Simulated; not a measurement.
# Rh3Sc, r2SCAN: a self-consistent calculation at fixed positions

Program: an electronic-structure code (development build), plane waves with its own PAW datasets. The cell is strained, with displaced atoms. It was generated, and needn't be a real material.

## Input

Lengths are in Å, energies in eV and positions fractional. Keys for the starting density, mixing and convergence are left out.

```yaml
crystal:
  lattice:
    - [3.908934, 0.027266, 0.023194]
    - [0.027266, 3.957619, -0.034461]
    - [0.023194, -0.034461, 3.874959]
  atoms:
    - { symbol: Rh, position: [0.991675, 0.454976, 0.471328] }
    - { symbol: Rh, position: [0.502829, 0.023722, 0.462306] }
    - { symbol: Rh, position: [0.509179, 0.503584, 0.032719] }
    - { symbol: Sc, position: [0.984003, 0.8923, 0.977239] }
kpoints:
  mp_grid: { grid: [5, 5, 5], shift: [0.5, 0.0, 0.0] }
magnetization:
  spin_polarized: false
scf:
  occupations: { method: fermi_dirac, width: 0.0198 }
  lower_state_search: "off"
hamiltonian:
  pseudopotentials: { kind: paw }
  xc: r2scan
basis:
  ecutwfc: 500
```

## Result

- Free energy: -21388.1650 eV per cell, -5347.0412 eV per atom (its zero depends on the PAW datasets)
- Energy extrapolated to zero smearing: -21388.1631 eV per cell
- Valence electrons: 62
- k-points at the start of the run: 63
- Spin: not polarised

Electrons near each atom are the smooth valence density's integral over a sphere (radii in Å: Rh 1.40, Sc 1.40). The spheres may overlap, only waves up to 11 Å⁻¹ are summed, and the values aren't ionic charges.

| Atom | Electrons |
|---|---|
| Rh 1 | 16.48 |
| Rh 2 | 16.44 |
| Rh 3 | 16.53 |
| Sc 4 | 9.99 |

Long-wave Fourier components of the smooth valence density, as the integral over the cell of the density times exp(-iG·r), in electrons:

| h k l | d, Å | Re | Im |
|---|---|---|---|
| 0 1 0 | 3.957 | -6.51 | -0.30 |
| 1 0 0 | 3.908 | -5.17 | 2.43 |
| 0 0 1 | 3.874 | -4.90 | -6.80 |
| 1 1 0 | 2.800 | -5.21 | 1.75 |
| 0 1 -1 | 2.793 | -4.14 | 6.06 |
| 1 0 1 | 2.768 | -3.92 | 3.90 |
| 1 -1 0 | 2.761 | -4.71 | -2.60 |
| 0 1 1 | 2.744 | -6.66 | 10.1 |
| 1 0 -1 | 2.735 | -4.21 | -2.92 |
| 1 1 -1 | 2.274 | 27.0 | 1.90 |
| 1 -1 1 | 2.271 | 27.5 | -1.43 |
| 1 1 1 | 2.265 | 25.3 | 6.00 |
| 1 -1 -1 | 2.227 | 26.0 | -5.67 |
| 0 2 0 | 1.978 | 19.2 | 5.12 |

This state isn't known to be the ground state.
